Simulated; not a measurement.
# CuBiS2, PBE with spin-orbit coupling: a self-consistent calculation at fixed positions

Program: an electronic-structure code (development build), plane waves with its own PAW datasets. The cell is a known structure type with other elements put in, then strained and with its atoms displaced. It was generated, and needn't be a real material.

## Input

Lengths are in Å, energies in eV and positions fractional. Keys for the starting density, mixing and convergence are left out.

```yaml
crystal:
  lattice:
    - [1.891315, 3.369642, -0.002146]
    - [-1.949057, 3.402979, -0.061466]
    - [0.124625, -2.322781, 6.895681]
  atoms:
    - { symbol: Cu, position: [0.526445, 0.493177, 0.513312], spin: 1, spin_axis: [0.01712, -0.31918, 0.94754] }
    - { symbol: Bi, position: [0.011389, 0.973098, 0.986253] }
    - { symbol: S, position: [0.226088, 0.291155, 0.758909] }
    - { symbol: S, position: [0.723891, 0.710484, 0.207511] }
kpoints:
  mp_grid: { grid: [6, 5, 3], shift: [0.5, 0.0, 0.5] }
magnetization:
  noncollinear: true
  spin_orbit: true
scf:
  occupations: { method: fermi_dirac, width: 0.0681 }
hamiltonian:
  pseudopotentials: { kind: paw_fr }
  xc: pbe
basis:
  ecutwfc: 420
```

## Result

- Free energy: -20867.2445 eV per cell, -5216.8111 eV per atom (its zero depends on the PAW datasets)
- Energy extrapolated to zero smearing: -20867.2433 eV per cell
- Valence electrons: 46
- k-points at the start of the run: 90
- Spin: spinor wavefunctions, with every site's spin moment under 0.01 μB

Electrons near each atom are the smooth valence density's integral over a sphere (radii in Å: Cu 1.40, Bi 1.40, S 1.32). The spheres may overlap, only waves up to 11 Å⁻¹ are summed, and the values aren't ionic charges.

| Atom | Electrons |
|---|---|
| Cu 1 | 17.93 |
| Bi 2 | 12.83 |
| S 3 | 5.31 |
| S 4 | 5.29 |

Long-wave Fourier components of the smooth valence density, as the integral over the cell of the density times exp(-iG·r), in electrons:

| h k l | d, Å | Re | Im |
|---|---|---|---|
| 0 0 1 | 6.871 | -3.33 | 2.78 |
| 0 0 2 | 3.436 | 18.0 | -2.33 |
| 1 1 -1 | 3.351 | -5.85 | 0.73 |
| 0 1 0 | 3.301 | -8.15 | 0.79 |
| 1 0 0 | 3.282 | -6.39 | 1.94 |
| 0 1 -1 | 3.232 | 17.5 | 3.26 |
| 1 1 0 | 3.199 | 17.6 | -1.89 |
| 1 0 -1 | 3.140 | 17.4 | -2.81 |
| 1 1 -2 | 2.854 | 26.4 | -0.21 |
| 1 0 1 | 2.811 | 25.5 | -2.19 |
| 0 1 1 | 2.772 | 25.1 | 1.62 |
| 0 1 -2 | 2.653 | -6.92 | -2.86 |
| 1 1 1 | 2.593 | -8.33 | 3.61 |
| 1 0 -2 | 2.562 | -8.34 | -1.54 |

This state isn't known to be the ground state.
